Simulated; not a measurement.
# ZrN, r2SCAN: a self-consistent calculation at fixed positions

Program: an electronic-structure code (development build), plane waves with its own PAW datasets. The cell matches entry 4303945 of the Crystallography Open Database, at 1.042 times its volume per atom.

## Input

Lengths are in Å, energies in eV and positions fractional. Keys for the starting density, mixing and convergence are left out.

```yaml
crystal:
  lattice:
    - [0.0, 2.31579835, 2.31579835]
    - [2.31579835, 0.0, 2.31579835]
    - [2.31579835, 2.31579835, 0.0]
  atoms:
    - { symbol: Zr, position: [0.0, 0.0, 0.0] }
    - { symbol: "N", position: [0.5, 0.5, 0.5] }
kpoints:
  mp_grid: { grid: [7, 7, 7], shift: [0.0, 0.0, 0.0] }
magnetization:
  spin_polarized: false
scf:
  occupations: { method: gaussian, width: 0.0397 }
  lower_state_search: "off"
hamiltonian:
  pseudopotentials: { kind: paw }
  xc: r2scan
basis:
  ecutwfc: 500
```

## Result

- Free energy: -4583.6887 eV per cell, -2291.8444 eV per atom (its zero depends on the PAW datasets)
- Energy extrapolated to zero smearing: -4583.6882 eV per cell
- Valence electrons: 17
- k-points at the start of the run: 20
- Spin: not polarised

Electrons near each atom are the smooth valence density's integral over a sphere (radii in Å: Zr 1.40, N 1.02). The spheres may overlap, only waves up to 11 Å⁻¹ are summed, and the values aren't ionic charges.

| Atom | Electrons |
|---|---|
| Zr 1 | 10.24 |
| N 2 | 4.98 |

Long-wave Fourier components of the smooth valence density, as its integral over the cell times exp(-iG·r), in electrons:

| h k l | d, Å | Re | Im |
|---|---|---|---|
| 0 0 1 | 2.674 | 1.99 | 0.00 |
| 0 1 0 | 2.674 | 1.99 | 0.00 |
| 1 0 0 | 2.674 | 1.99 | 0.00 |
| 1 1 1 | 2.674 | 1.99 | 0.00 |
| 0 1 1 | 2.316 | 6.78 | 0.00 |
| 1 0 1 | 2.316 | 6.78 | 0.00 |
| 1 1 0 | 2.316 | 6.78 | 0.00 |
| 0 1 -1 | 1.637 | 3.21 | 0.00 |
| 1 0 -1 | 1.637 | 3.21 | 0.00 |
| 1 1 2 | 1.637 | 3.21 | 0.00 |
| 1 -1 0 | 1.637 | 3.21 | 0.00 |
| 1 2 1 | 1.637 | 3.21 | 0.00 |
| 2 1 1 | 1.637 | 3.21 | 0.00 |
| 0 1 2 | 1.397 | 0.27 | 0.00 |

This state isn't known to be the ground state.
